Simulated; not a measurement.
# V3B2Pr, PBE: a self-consistent calculation at fixed positions

Program: an electronic-structure code (development build), plane waves with its own PAW datasets. The cell is a known structure type with other elements put in, at an estimated volume. It was generated, and needn't be a real material.

## Input

Lengths are in Å, energies in eV and positions fractional. Keys for the starting density, mixing and convergence are left out.

```yaml
crystal:
  lattice:
    - [2.62987624, 4.55507387, 0.0]
    - [-2.62987624, 4.55507387, 0.0]
    - [0.0, 0.0, 3.15730656]
  atoms:
    - { symbol: V, position: [0.5, 0.5, 0.5] }
    - { symbol: V, position: [0.5, 0.0, 0.5] }
    - { symbol: V, position: [0.0, 0.5, 0.5] }
    - { symbol: B, position: [0.3333, 0.3334, 0.0] }
    - { symbol: B, position: [0.6666, 0.6667, 0.0] }
    - { symbol: Pr, position: [0.0, 0.0, 0.0] }
kpoints:
  mp_grid: { grid: [4, 4, 6], shift: [0.0, 0.0, 0.5] }
magnetization:
  spin_polarized: true
scf:
  occupations: { method: fermi_dirac }
hamiltonian:
  pseudopotentials: { kind: paw }
  xc: pbe
basis:
  ecutwfc: 420
```

## Result

- Free energy: -15984.8558 eV per cell, -2664.1426 eV per atom (its zero depends on the PAW datasets)
- Energy extrapolated to zero smearing: -15984.7036 eV per cell
- Valence electrons: 58
- k-points at the start of the run: 21
- Spin: collinear
- Total spin moment of the cell: about 2.3 μB

Electrons near each atom are the smooth valence density's integral over a sphere (radii in Å: V 1.40, B 1.15, Pr 1.40). The spheres may overlap, only waves up to 11 Å⁻¹ are summed, and the values aren't ionic charges. The spin moments are the program's own, from other spheres that don't overlap.

| Atom | Electrons | Spin moment, μB |
|---|---|---|
| V 1 | 12.73 | 0.08 |
| V 2 | 12.73 | 0.08 |
| V 3 | 12.73 | 0.08 |
| B 4 | 3.10 | -0.01 |
| B 5 | 3.10 | -0.01 |
| Pr 6 | 10.71 | 1.78 |

Long-wave Fourier components of the smooth valence density, as its integral over the cell times exp(-iG·r), in electrons:

| h k l | d, Å | Re | Im |
|---|---|---|---|
| 0 1 0 | 4.555 | -3.98 | 0.00 |
| 1 0 0 | 4.555 | -3.98 | 0.00 |
| 1 1 0 | 4.555 | -3.97 | 0.00 |
| 0 0 1 | 3.157 | -17.0 | 0.00 |
| 1 -1 0 | 2.630 | -0.61 | 0.00 |
| 1 2 0 | 2.630 | -0.61 | 0.00 |
| 2 1 0 | 2.630 | -0.61 | 0.00 |
| 0 1 1 | 2.595 | 10.8 | 0.00 |
| 0 1 -1 | 2.595 | 10.8 | 0.00 |
| 1 0 1 | 2.595 | 10.8 | 0.00 |
| 1 0 -1 | 2.595 | 10.8 | 0.00 |
| 1 1 1 | 2.595 | 10.8 | 0.00 |
| 1 1 -1 | 2.595 | 10.8 | 0.00 |
| 0 2 0 | 2.277 | 22.1 | 0.00 |

This state isn't known to be the ground state. An open f shell has many self-consistent states, and a run often ends in a higher one.
